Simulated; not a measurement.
# DyPd3B, PBE +U: a self-consistent calculation at fixed positions

Program: an electronic-structure code (development build), plane waves with its own PAW datasets. The cell is strained, with displaced atoms. It was generated, and needn't be a real material.

## Input

Lengths are in Å, energies in eV and positions fractional. Keys for the starting density, mixing and convergence are left out.

```yaml
crystal:
  lattice:
    - [4.170866, 0.003581, -0.004054]
    - [0.003581, 4.185604, -0.025307]
    - [-0.004054, -0.025307, 4.151123]
  atoms:
    - { symbol: Dy, position: [0.973998, 0.022854, 0.995128], spin: 5.0 }
    - { symbol: Pd, position: [0.988144, 0.526753, 0.483029], spin: 1.0 }
    - { symbol: Pd, position: [0.531865, 0.009586, 0.521169], spin: 1.0 }
    - { symbol: Pd, position: [0.483283, 0.450677, 0.974194], spin: 1.0 }
    - { symbol: B, position: [0.524943, 0.531625, 0.491189], spin: 0.0 }
kpoints:
  mp_grid: { grid: [4, 4, 4], shift: [0.0, 0.5, 0.0] }
magnetization:
  spin_polarized: true
scf:
  occupations: { method: fermi_dirac }
hamiltonian:
  pseudopotentials: { kind: paw }
  xc: pbe
  hubbard:
    projectors: all-electron-ortho-atomic
    sites:
      - { species: Dy, l: f, u_eff: 3.7 }
      - { species: Pd, l: d, u_eff: 2.37 }
basis:
  ecutwfc: 420
```

## Result

- Free energy: -31678.8098 eV per cell, -6335.7620 eV per atom (its zero depends on the PAW datasets)
- Energy extrapolated to zero smearing: -31678.7461 eV per cell
- Valence electrons: 77
- k-points at the start of the run: 32
- Spin: collinear
- Total spin moment of the cell: about 4.9 μB

Electrons near each atom are the smooth valence density's integral over a sphere (radii in Å: Dy 1.40, Pd 1.40, B 1.15). The spheres may overlap, only waves up to 11 Å⁻¹ are summed, and the values aren't ionic charges. The spin moments are the program's own, from other spheres that don't overlap.

| Atom | Electrons | Spin moment, μB |
|---|---|---|
| Dy 1 | 17.88 | 4.83 |
| Pd 2 | 17.73 | 0.00 |
| Pd 3 | 17.77 | 0.00 |
| Pd 4 | 17.73 | 0.00 |
| B 5 | 3.42 | 0.00 |

Long-wave Fourier components of the smooth valence density, as its integral over the cell times exp(-iG·r), in electrons:

| h k l | d, Å | Re | Im |
|---|---|---|---|
| 0 1 0 | 4.185 | -0.29 | -4.61 |
| 1 0 0 | 4.171 | -0.89 | 5.22 |
| 0 0 1 | 4.151 | -1.01 | 3.03 |
| 0 1 -1 | 2.965 | 1.62 | -8.23 |
| 1 1 0 | 2.957 | 1.50 | 8.49 |
| 1 -1 0 | 2.952 | 1.78 | 0.29 |
| 1 0 -1 | 2.945 | 1.98 | 1.60 |
| 1 0 1 | 2.939 | 1.83 | -6.66 |
| 0 1 1 | 2.929 | 3.49 | -5.34 |
| 1 1 -1 | 2.420 | 37.6 | -0.46 |
| 1 -1 1 | 2.414 | 36.5 | 3.68 |
| 1 -1 -1 | 2.397 | 36.6 | 0.68 |
| 1 1 1 | 2.397 | 35.5 | 2.47 |
| 0 2 0 | 2.093 | 30.9 | -1.74 |

This state isn't known to be the ground state. An open f shell has many self-consistent states, and a run often ends in a higher one.
